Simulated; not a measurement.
# In3K3Lu3, a composed functional: a self-consistent calculation at fixed positions

Program: an electronic-structure code (development build), plane waves with its own PAW datasets. The cell is a known structure type with other elements put in, at an estimated volume. It was generated, and needn't be a real material.

## Input

Lengths are in Å, energies in eV and positions fractional. Keys for the starting density, mixing and convergence are left out.

```yaml
crystal:
  lattice:
    - [4.085186, 7.075744, 0.0]
    - [-4.085186, 7.075744, 0.0]
    - [0.0, 0.0, 4.325151]
  atoms:
    - { symbol: In, position: [0.74758, 0.25242, 0.0] }
    - { symbol: In, position: [0.25242, 0.0, 0.0] }
    - { symbol: In, position: [0.0, 0.74758, 0.0] }
    - { symbol: K, position: [0.0, 0.0, 0.5] }
    - { symbol: K, position: [0.3333, 0.3334, 0.0] }
    - { symbol: K, position: [0.6667, 0.6666, 0.0] }
    - { symbol: Lu, position: [0.40915, 0.59085, 0.5] }
    - { symbol: Lu, position: [0.59085, 0.0, 0.5] }
    - { symbol: Lu, position: [0.0, 0.40915, 0.5] }
kpoints:
  mp_grid: { grid: [3, 3, 4], shift: [0.0, 0.0, 0.5] }
magnetization:
  spin_polarized: false
scf:
  occupations: { method: fermi_dirac, width: 0.0426 }
  lower_state_search: "off"
hamiltonian:
  pseudopotentials: { kind: paw }
  xc: { exchange: r2scan, correlation: pbe }
basis:
  ecutwfc: 500
```

## Result

- Free energy: -65680.0484 eV per cell, -7297.7832 eV per atom (its zero depends on the PAW datasets)
- Energy extrapolated to zero smearing: -65680.0226 eV per cell
- Valence electrons: 141
- k-points at the start of the run: 8
- Spin: not polarised

Electrons near each atom are the smooth valence density's integral over a sphere (radii in Å: In 1.40, K 1.40, Lu 1.40). The spheres may overlap, only waves up to 11 Å⁻¹ are summed, and the values aren't ionic charges.

| Atom | Electrons |
|---|---|
| In 1 | 11.44 |
| In 2 | 11.44 |
| In 3 | 11.44 |
| K 4 | 8.10 |
| K 5 | 8.06 |
| K 6 | 8.06 |
| Lu 7 | 22.68 |
| Lu 8 | 22.68 |
| Lu 9 | 22.68 |

Long-wave Fourier components of the smooth valence density, as its integral over the cell times exp(-iG·r), in electrons:

| h k l | d, Å | Re | Im |
|---|---|---|---|
| 0 1 0 | 7.076 | -4.44 | 0.00 |
| 1 0 0 | 7.076 | -4.44 | 0.00 |
| 1 1 0 | 7.076 | -4.44 | 0.00 |
| 0 0 1 | 4.325 | -24.9 | 0.00 |
| 1 -1 0 | 4.085 | -16.0 | 20.0 |
| 1 2 0 | 4.085 | -16.0 | 20.0 |
| 2 1 0 | 4.085 | -16.0 | -20.0 |
| 0 1 1 | 3.690 | 9.88 | 0.00 |
| 0 1 -1 | 3.690 | 9.88 | 0.00 |
| 1 0 1 | 3.690 | 9.89 | 0.00 |
| 1 0 -1 | 3.690 | 9.89 | 0.00 |
| 1 1 1 | 3.690 | 9.89 | 0.00 |
| 1 1 -1 | 3.690 | 9.89 | 0.00 |
| 0 2 0 | 3.538 | 25.4 | 0.00 |

This state isn't known to be the ground state.
